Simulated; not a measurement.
# F6Rb2Co, r2SCAN: a self-consistent calculation at fixed positions

Program: an electronic-structure code (development build), plane waves with its own PAW datasets. The cell is a slab in vacuum. It was generated, and needn't be a real material.

## Input

Lengths are in Å, energies in eV and positions fractional. Keys for the starting density, mixing and convergence are left out.

```yaml
crystal:
  lattice:
    - [6.106178, 0.0, 0.0]
    - [2.99078, 5.111402, 0.0]
    - [0.0, 0.0, 21.13366153]
  atoms:
    - { symbol: F, position: [0.887275, 0.311735, 0.45580567] }
    - { symbol: F, position: [0.298996, 0.885713, 0.45299142] }
    - { symbol: F, position: [0.459221, 0.143857, 0.59779804] }
    - { symbol: F, position: [0.092779, 0.499966, 0.5953243] }
    - { symbol: F, position: [0.479555, 0.527113, 0.59654952] }
    - { symbol: F, position: [0.905733, 0.890643, 0.45568691] }
    - { symbol: Rb, position: [0.356225, 0.376691, 0.46755951] }
    - { symbol: Rb, position: [0.016712, 0.063163, 0.58225806] }
    - { symbol: Co, position: [0.020647, 0.031133, 0.40220196] }
kpoints:
  mp_grid: { grid: [4, 4, 1], shift: [0.0, 0.5, 0.0] }
magnetization:
  spin_polarized: false
scf:
  occupations: { method: fermi_dirac }
  lower_state_search: "off"
hamiltonian:
  pseudopotentials: { kind: paw }
  xc: r2scan
efield:
  axis: 3
  dipole_correction: true
  amplitude: -0.217
basis:
  ecutwfc: 500
```

## Result

- Free energy: -16540.9008 eV per cell, -1837.8779 eV per atom (its zero depends on the PAW datasets)
- Energy extrapolated to zero smearing: -16540.6726 eV per cell
- Valence electrons: 77
- k-points at the start of the run: 8
- Spin: not polarised

Electrons near each atom are the smooth valence density's integral over a sphere (radii in Å: F 0.96, Rb 1.40, Co 1.39). The spheres may overlap, only waves up to 11 Å⁻¹ are summed, and the values aren't ionic charges.

| Atom | Electrons |
|---|---|
| F 1 | 6.68 |
| F 2 | 6.69 |
| F 3 | 6.46 |
| F 4 | 6.47 |
| F 5 | 6.48 |
| F 6 | 6.71 |
| Rb 7 | 7.45 |
| Rb 8 | 7.44 |
| Co 9 | 17.25 |

Long-wave Fourier components of the smooth valence density, as its integral over the cell times exp(-iG·r), in electrons:

| h k l | d, Å | Re | Im |
|---|---|---|---|
| 0 0 1 | 21.134 | -67.4 | -0.77 |
| 0 0 2 | 10.567 | 42.2 | 3.06 |
| 0 0 3 | 7.045 | -10.6 | -7.54 |
| 0 0 4 | 5.283 | -16.6 | 13.6 |
| 1 0 0 | 5.270 | 18.3 | -12.2 |
| 1 1 0 | 5.214 | 21.6 | -0.15 |
| 1 0 1 | 5.114 | -13.7 | -0.51 |
| 1 0 -1 | 5.114 | -17.8 | 21.5 |
| 0 1 0 | 5.111 | 14.4 | -11.5 |
| 1 1 1 | 5.062 | -24.3 | -9.21 |
| 1 1 -1 | 5.062 | -12.8 | 9.37 |
| 0 1 1 | 4.968 | -10.5 | -1.83 |
| 0 1 -1 | 4.968 | -13.9 | 21.4 |
| 1 0 2 | 4.716 | 6.07 | 11.8 |

This state isn't known to be the ground state.
